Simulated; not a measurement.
# SmCuGa3, PBE: a self-consistent calculation at fixed positions

Program: an electronic-structure code (development build), plane waves with its own PAW datasets. The cell is strained, with displaced atoms. It was generated, and needn't be a real material.

## Input

Lengths are in Å, energies in eV and positions fractional. Keys for the starting density, mixing and convergence are left out.

```yaml
crystal:
  lattice:
    - [-0.022055, 4.232278, -0.03197]
    - [4.144638, -0.022055, 0.074958]
    - [1.965816, 2.145832, -5.251521]
  atoms:
    - { symbol: Sm, position: [0.130317, 0.154861, 0.696918] }
    - { symbol: Cu, position: [0.508406, 0.500904, 0.969849] }
    - { symbol: Ga, position: [0.886067, 0.39039, 0.211506] }
    - { symbol: Ga, position: [0.407436, 0.91407, 0.203662] }
    - { symbol: Ga, position: [0.747182, 0.740432, 0.51635] }
kpoints:
  mp_grid: { grid: [5, 5, 4], shift: [0.0, 0.5, 0.5] }
magnetization:
  spin_polarized: false
scf:
  occupations: { method: fermi_dirac }
  lower_state_search: "off"
hamiltonian:
  pseudopotentials: { kind: paw }
  xc: pbe
basis:
  ecutwfc: 420
```

## Result

- Free energy: -26216.6746 eV per cell, -5243.3349 eV per atom (its zero depends on the PAW datasets)
- Energy extrapolated to zero smearing: -26216.2589 eV per cell
- Valence electrons: 74
- k-points at the start of the run: 50
- Spin: not polarised

Electrons near each atom are the smooth valence density's integral over a sphere (radii in Å: Sm 1.40, Cu 1.40, Ga 1.40). The spheres may overlap, only waves up to 11 Å⁻¹ are summed, and the values aren't ionic charges.

| Atom | Electrons |
|---|---|
| Sm 1 | 13.69 |
| Cu 2 | 18.81 |
| Ga 3 | 12.19 |
| Ga 4 | 12.16 |
| Ga 5 | 12.30 |

Long-wave Fourier components of the smooth valence density, as its integral over the cell times exp(-iG·r), in electrons:

| h k l | d, Å | Re | Im |
|---|---|---|---|
| 0 0 1 | 5.270 | 7.50 | -5.43 |
| 1 0 1 | 3.948 | -11.3 | -2.25 |
| 1 0 0 | 3.907 | -9.77 | 4.42 |
| 0 1 0 | 3.904 | -9.82 | 0.26 |
| 0 1 1 | 3.809 | -10.5 | -5.45 |
| 1 -1 0 | 2.975 | 13.8 | -0.39 |
| 1 1 1 | 2.945 | 13.8 | 3.36 |
| 0 1 -1 | 2.728 | -18.2 | -7.28 |
| 1 0 2 | 2.723 | -19.0 | 5.06 |
| 1 0 -1 | 2.683 | -20.8 | -8.86 |
| 0 0 2 | 2.635 | 0.58 | -9.87 |
| 0 1 2 | 2.633 | -19.0 | 5.79 |
| 1 -1 1 | 2.632 | -3.36 | 25.8 |
| 1 1 0 | 2.588 | -1.45 | -24.3 |

This state isn't known to be the ground state.
